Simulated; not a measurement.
# Cs2Ag2S8Be, r2SCAN: a self-consistent calculation at fixed positions

Program: an electronic-structure code (development build), plane waves with its own PAW datasets. The cell is a crystal's, with a point defect. It was generated, and needn't be a real material.

## Input

Lengths are in Å, energies in eV and positions fractional. Keys for the starting density, mixing and convergence are left out.

```yaml
crystal:
  lattice:
    - [5.554403, -0.013134, 0.045434]
    - [-2.590319, 6.921706, -0.001428]
    - [-1.054178, -2.982196, 8.810044]
  atoms:
    - { symbol: Cs, position: [0.38102, 0.668573, 0.260214] }
    - { symbol: Cs, position: [0.623843, 0.37073, 0.748274] }
    - { symbol: Ag, position: [0.258443, 0.010218, 0.019513] }
    - { symbol: Ag, position: [0.755441, 0.011522, 0.007031] }
    - { symbol: S, position: [0.025994, 0.10442, 0.819138] }
    - { symbol: S, position: [0.982572, 0.914772, 0.204455] }
    - { symbol: S, position: [0.69736, 0.284906, 0.13037] }
    - { symbol: S, position: [0.313524, 0.745292, 0.868183] }
    - { symbol: S, position: [0.083465, 0.194496, 0.357031] }
    - { symbol: S, position: [0.94199, 0.802011, 0.617648] }
    - { symbol: S, position: [0.733495, 0.265849, 0.37095] }
    - { symbol: S, position: [0.276145, 0.755897, 0.645305] }
    - { symbol: Be, position: [0.981533, 0.124191, 0.536866] }
kpoints:
  mp_grid: { grid: [4, 3, 2], shift: [0.0, 0.0, 0.5] }
magnetization:
  spin_polarized: false
scf:
  occupations: { method: fermi_dirac }
  lower_state_search: "off"
hamiltonian:
  pseudopotentials: { kind: paw }
  xc: r2scan
basis:
  ecutwfc: 500
```

## Result

- Free energy: -33920.6860 eV per cell, -2609.2835 eV per atom (its zero depends on the PAW datasets)
- Energy extrapolated to zero smearing: -33920.6036 eV per cell
- Valence electrons: 106
- k-points at the start of the run: 12
- Spin: not polarised

Electrons near each atom are the smooth valence density's integral over a sphere (radii in Å: Cs 1.40, Ag 1.40, S 1.32, Be 1.31). The spheres may overlap, only waves up to 11 Å⁻¹ are summed, and the values aren't ionic charges.

| Atom | Electrons |
|---|---|
| Cs 1 | 6.68 |
| Cs 2 | 6.69 |
| Ag 3 | 18.38 |
| Ag 4 | 18.41 |
| S 5 | 5.27 |
| S 6 | 5.53 |
| S 7 | 5.51 |
| S 8 | 5.58 |
| S 9 | 5.64 |
| S 10 | 5.41 |
| S 11 | 5.29 |
| S 12 | 5.55 |
| Be 13 | 1.66 |

Long-wave Fourier components of the smooth valence density, as its integral over the cell times exp(-iG·r), in electrons:

| h k l | d, Å | Re | Im |
|---|---|---|---|
| 0 0 1 | 8.827 | 30.5 | -3.07 |
| 0 1 0 | 6.557 | 37.4 | -2.85 |
| 0 1 -1 | 6.311 | 38.9 | 1.08 |
| 1 -1 0 | 5.107 | -3.79 | -0.43 |
| 1 0 0 | 5.074 | 4.93 | -0.24 |
| 1 0 -1 | 4.879 | -6.59 | 0.27 |
| 0 1 1 | 4.609 | 25.8 | -5.47 |
| 1 -1 1 | 4.479 | 3.77 | -0.14 |
| 0 0 2 | 4.413 | 12.5 | -3.98 |
| 1 -1 -1 | 4.365 | -7.23 | 0.23 |
| 0 1 -2 | 4.359 | 22.8 | 1.47 |
| 1 0 1 | 4.038 | -2.25 | -0.48 |
| 1 0 -2 | 3.757 | -0.33 | 1.77 |
| 1 1 -1 | 3.580 | 2.61 | -0.78 |

This state isn't known to be the ground state.
